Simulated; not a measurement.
# Ba2Zn2P2F2, PBE with spin-orbit coupling: a self-consistent calculation at fixed positions

Program: an electronic-structure code (development build), plane waves with its own PAW datasets. The cell is strained, with displaced atoms. It was generated, and needn't be a real material.

## Input

Lengths are in Å, energies in eV and positions fractional. Keys for the starting density, mixing and convergence are left out.

```yaml
crystal:
  lattice:
    - [4.23757, -0.005663, 0.001964]
    - [-0.005663, 4.230538, -0.005467]
    - [0.004468, -0.01244, 9.641135]
  atoms:
    - { symbol: Ba, position: [0.297499, 0.257207, 0.358759] }
    - { symbol: Ba, position: [0.697365, 0.747786, 0.699804] }
    - { symbol: Zn, position: [0.283252, 0.73619, 0.989732] }
    - { symbol: Zn, position: [0.761804, 0.375022, 0.005242] }
    - { symbol: P, position: [0.738491, 0.796578, 0.156178] }
    - { symbol: P, position: [0.27567, 0.236402, 0.85935] }
    - { symbol: F, position: [0.32477, 0.701964, 0.506604] }
    - { symbol: F, position: [0.807268, 0.258833, 0.51955] }
kpoints:
  mp_grid: { grid: [4, 4, 2], shift: [0.5, 0.5, 0.5] }
magnetization:
  noncollinear: true
  spin_orbit: true
scf:
  occupations: { method: fermi_dirac }
hamiltonian:
  pseudopotentials: { kind: paw_fr }
  xc: pbe
basis:
  ecutwfc: 420
```

## Result

- Free energy: -21683.5535 eV per cell, -2710.4442 eV per atom (its zero depends on the PAW datasets)
- Energy extrapolated to zero smearing: -21683.5534 eV per cell
- Valence electrons: 68
- k-points at the start of the run: 16
- Spin: spinor wavefunctions, with every site's spin moment under 0.01 μB

Electrons near each atom are the smooth valence density's integral over a sphere (radii in Å: Ba 1.40, Zn 1.40, P 1.39, F 0.96). The spheres may overlap, only waves up to 11 Å⁻¹ are summed, and the values aren't ionic charges.

| Atom | Electrons |
|---|---|
| Ba 1 | 7.40 |
| Ba 2 | 7.38 |
| Zn 3 | 11.35 |
| Zn 4 | 11.35 |
| P 5 | 4.43 |
| P 6 | 4.55 |
| F 7 | 6.73 |
| F 8 | 6.70 |

Long-wave Fourier components of the smooth valence density, as its integral over the cell times exp(-iG·r), in electrons:

| h k l | d, Å | Re | Im |
|---|---|---|---|
| 0 0 1 | 9.641 | 6.44 | 2.74 |
| 0 0 2 | 4.821 | 24.7 | 1.13 |
| 1 0 0 | 4.238 | -6.13 | 0.47 |
| 0 1 0 | 4.231 | -9.18 | 2.41 |
| 1 0 1 | 3.881 | -2.92 | 0.73 |
| 1 0 -1 | 3.878 | 3.70 | 1.91 |
| 0 1 -1 | 3.878 | -0.06 | 4.67 |
| 0 1 1 | 3.870 | -9.06 | 3.99 |
| 0 0 3 | 3.214 | 8.81 | 0.09 |
| 1 0 2 | 3.184 | 11.7 | -3.34 |
| 0 1 -2 | 3.184 | -16.4 | -0.27 |
| 1 0 -2 | 3.181 | -12.5 | -1.06 |
| 0 1 2 | 3.176 | -1.72 | -0.23 |
| 1 -1 0 | 2.998 | -13.6 | 2.87 |

This state isn't known to be the ground state.
